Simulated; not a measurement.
# LiMg2Ta, a composed functional: a self-consistent calculation at fixed positions

Program: an electronic-structure code (development build), plane waves with its own PAW datasets. The cell is a known structure type with other elements put in, then strained and with its atoms displaced. It was generated, and needn't be a real material.

## Input

Lengths are in Å, energies in eV and positions fractional. Keys for the starting density, mixing and convergence are left out.

```yaml
crystal:
  lattice:
    - [-0.003263, 3.228253, 3.215523]
    - [3.169569, 0.023856, 3.188404]
    - [3.186349, 3.217915, 0.007076]
  atoms:
    - { symbol: Li, position: [0.528309, 0.543932, 0.47988] }
    - { symbol: Mg, position: [0.206088, 0.257405, 0.303209] }
    - { symbol: Mg, position: [0.696136, 0.707594, 0.723843] }
    - { symbol: Ta, position: [0.044092, 0.941848, 0.055378] }
kpoints:
  mp_grid: { grid: [5, 5, 5], shift: [0.5, 0.5, 0.0] }
magnetization:
  spin_polarized: false
scf:
  occupations: { method: cold, width: 0.0163 }
  lower_state_search: "off"
hamiltonian:
  pseudopotentials: { kind: paw }
  xc: { exchange: r2scan, correlation: pbe }
basis:
  ecutwfc: 500
```

## Result

- Free energy: -13995.1645 eV per cell, -3498.7911 eV per atom (its zero depends on the PAW datasets)
- Energy extrapolated to zero smearing: -13995.1645 eV per cell
- Valence electrons: 36
- k-points at the start of the run: 63
- Spin: not polarised

Electrons near each atom are the smooth valence density's integral over a sphere (radii in Å: Li 1.40, Mg 1.40, Ta 1.40). The spheres may overlap, only waves up to 11 Å⁻¹ are summed, and the values aren't ionic charges.

| Atom | Electrons |
|---|---|
| Li 1 | 3.10 |
| Mg 2 | 9.40 |
| Mg 3 | 9.48 |
| Ta 4 | 11.22 |

Long-wave Fourier components of the smooth valence density, as its integral over the cell times exp(-iG·r), in electrons:

| h k l | d, Å | Re | Im |
|---|---|---|---|
| 1 0 0 | 3.706 | 5.20 | -2.03 |
| 1 1 1 | 3.701 | 12.1 | 0.77 |
| 0 0 1 | 3.691 | 1.58 | -2.74 |
| 0 1 0 | 3.665 | 2.98 | 3.27 |
| 1 0 1 | 3.211 | -6.10 | -7.39 |
| 1 1 0 | 3.198 | -4.46 | -6.05 |
| 0 1 1 | 3.179 | -4.54 | -0.47 |
| 2 1 1 | 2.278 | 14.1 | 3.53 |
| 1 1 2 | 2.264 | 14.4 | -0.52 |
| 1 0 -1 | 2.262 | 16.8 | 4.42 |
| 1 -1 0 | 2.255 | 17.0 | -0.04 |
| 0 1 -1 | 2.254 | 16.6 | 4.50 |
| 1 2 1 | 2.248 | 14.7 | 3.96 |
| 2 1 2 | 1.941 | -5.46 | -6.02 |

This state isn't known to be the ground state.
